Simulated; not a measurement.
# Au7K4Ge2, PBE: a self-consistent calculation at fixed positions

Program: an electronic-structure code (development build), plane waves with its own PAW datasets. The cell is disordered. It was generated, and needn't be a real material.

## Input

Lengths are in Å, energies in eV and positions fractional. Keys for the starting density, mixing and convergence are left out.

```yaml
crystal:
  lattice:
    - [6.50483, 0.084507, -1.054316]
    - [-1.255574, 7.133171, -0.450213]
    - [-0.771838, -0.884958, 7.795815]
  atoms:
    - { symbol: Au, position: [0.600808, 0.079595, 0.883355] }
    - { symbol: K, position: [0.162331, 0.233541, 0.852901] }
    - { symbol: K, position: [0.161735, 0.285672, 0.313596] }
    - { symbol: Au, position: [0.334828, 0.002342, 0.549466] }
    - { symbol: Au, position: [0.046235, 0.761712, 0.654958] }
    - { symbol: Au, position: [0.937898, 0.625566, 0.933907] }
    - { symbol: Au, position: [0.559927, 0.445053, 0.667051] }
    - { symbol: Au, position: [0.231065, 0.70459, 0.2698] }
    - { symbol: Au, position: [0.922183, 0.881205, 0.335406] }
    - { symbol: Ge, position: [0.624029, 0.789531, 0.497758] }
    - { symbol: Ge, position: [0.831797, 0.516037, 0.212124] }
    - { symbol: K, position: [0.498738, 0.697674, 0.003617] }
    - { symbol: K, position: [0.647913, 0.179069, 0.348552] }
kpoints:
  mp_grid: { grid: [3, 3, 3], shift: [0.0, 0.5, 0.5] }
magnetization:
  spin_polarized: false
scf:
  occupations: { method: fermi_dirac }
  lower_state_search: "off"
hamiltonian:
  pseudopotentials: { kind: paw }
  xc: pbe
basis:
  ecutwfc: 420
```

## Result

- Free energy: -106785.2772 eV per cell, -8214.2521 eV per atom (its zero depends on the PAW datasets)
- Energy extrapolated to zero smearing: -106785.1884 eV per cell
- Valence electrons: 197
- k-points at the start of the run: 14
- Spin: not polarised

Electrons near each atom are the smooth valence density's integral over a sphere (radii in Å: Au 1.40, K 1.40, Ge 1.40). The spheres may overlap, only waves up to 11 Å⁻¹ are summed, and the values aren't ionic charges.

| Atom | Electrons |
|---|---|
| Au 1 | 17.74 |
| K 2 | 7.83 |
| K 3 | 7.92 |
| Au 4 | 17.92 |
| Au 5 | 17.78 |
| Au 6 | 17.81 |
| Au 7 | 17.73 |
| Au 8 | 17.94 |
| Au 9 | 17.97 |
| Ge 10 | 12.69 |
| Ge 11 | 12.82 |
| K 12 | 7.94 |
| K 13 | 7.93 |

Long-wave Fourier components of the smooth valence density, as the integral over the cell of the density times exp(-iG·r), in electrons:

| h k l | d, Å | Re | Im |
|---|---|---|---|
| 0 0 1 | 7.464 | -22.2 | 1.05 |
| 0 1 0 | 7.029 | 3.33 | 42.3 |
| 1 0 0 | 6.246 | 3.74 | 7.56 |
| 0 1 -1 | 5.726 | -35.7 | -14.8 |
| 1 0 -1 | 5.650 | 10.4 | 35.9 |
| 1 -1 0 | 5.205 | -13.8 | -41.6 |
| 0 1 1 | 4.669 | -9.75 | -7.72 |
| 1 -1 -1 | 4.459 | -37.8 | 5.86 |
| 1 1 -1 | 4.350 | -12.4 | 11.7 |
| 1 1 0 | 4.270 | -11.2 | 18.4 |
| 1 0 1 | 4.232 | 8.03 | -8.35 |
| 1 -1 1 | 4.102 | 0.95 | 14.8 |
| 0 0 2 | 3.732 | -10.6 | 17.4 |
| 1 0 -2 | 3.703 | -11.9 | -5.38 |

This state isn't known to be the ground state.
